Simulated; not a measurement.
# S6O2N4, PBE: a self-consistent calculation at fixed positions

Program: an electronic-structure code (development build), plane waves with its own PAW datasets. The cell is strained, with displaced atoms. It was generated, and needn't be a real material.

## Input

Lengths are in Å, energies in eV and positions fractional. Keys for the starting density, mixing and convergence are left out.

```yaml
crystal:
  lattice:
    - [3.81016, 4.785566, 0.039599]
    - [3.774638, -4.756252, 0.144723]
    - [2.915203, 0.084077, -6.388678]
  atoms:
    - { symbol: S, position: [0.444501, 0.23851, 0.799214] }
    - { symbol: S, position: [0.281895, 0.450572, 0.291264] }
    - { symbol: O, position: [0.226262, 0.169113, 0.963043] }
    - { symbol: O, position: [0.150657, 0.211285, 0.500602] }
    - { symbol: S, position: [0.433788, 0.986245, 0.659201] }
    - { symbol: S, position: [0.955031, 0.438772, 0.182372] }
    - { symbol: "N", position: [0.62029, 0.8397, 0.811711] }
    - { symbol: "N", position: [0.865011, 0.600397, 0.304388] }
    - { symbol: S, position: [0.763506, 0.014489, 0.895616] }
    - { symbol: S, position: [0.001089, 0.776409, 0.398321] }
    - { symbol: "N", position: [0.692058, 0.276149, 0.856009] }
    - { symbol: "N", position: [0.261271, 0.672682, 0.36801] }
kpoints:
  mp_grid: { grid: [3, 3, 3], shift: [0.0, 0.5, 0.0] }
magnetization:
  spin_polarized: false
scf:
  occupations: { method: fermi_dirac }
  lower_state_search: "off"
hamiltonian:
  pseudopotentials: { kind: paw }
  xc: pbe
basis:
  ecutwfc: 420
```

## Result

- Free energy: -8073.9755 eV per cell, -672.8313 eV per atom (its zero depends on the PAW datasets)
- Energy extrapolated to zero smearing: -8073.9741 eV per cell
- Valence electrons: 68
- k-points at the start of the run: 14
- Spin: not polarised

Electrons near each atom are the smooth valence density's integral over a sphere (radii in Å: S 1.32, O 0.95, N 1.02). The spheres may overlap, only waves up to 11 Å⁻¹ are summed, and the values aren't ionic charges.

| Atom | Electrons |
|---|---|
| S 1 | 7.57 |
| S 2 | 6.34 |
| O 3 | 5.96 |
| O 4 | 5.61 |
| S 5 | 5.39 |
| S 6 | 5.89 |
| N 7 | 4.96 |
| N 8 | 5.33 |
| S 9 | 6.22 |
| S 10 | 5.90 |
| N 11 | 5.05 |
| N 12 | 5.06 |

Long-wave Fourier components of the smooth valence density, as its integral over the cell times exp(-iG·r), in electrons:

| h k l | d, Å | Re | Im |
|---|---|---|---|
| 0 0 1 | 6.456 | -0.72 | 1.26 |
| 0 1 0 | 5.637 | 1.54 | -7.50 |
| 1 0 0 | 5.626 | 1.72 | -5.98 |
| 1 0 1 | 5.170 | -13.2 | -8.76 |
| 0 1 1 | 5.080 | 14.3 | 11.1 |
| 1 -1 0 | 4.770 | -1.21 | -1.11 |
| 1 -1 1 | 3.878 | -0.14 | 2.14 |
| 1 -1 -1 | 3.796 | 0.76 | -0.50 |
| 1 1 1 | 3.746 | 0.44 | -1.31 |
| 0 1 -1 | 3.722 | -4.86 | -24.2 |
| 1 0 -1 | 3.682 | 1.45 | 23.2 |
| 1 1 0 | 3.488 | -12.6 | 2.10 |
| 1 0 2 | 3.311 | 4.22 | -8.39 |
| 0 1 2 | 3.262 | 5.44 | -7.41 |

This state isn't known to be the ground state.
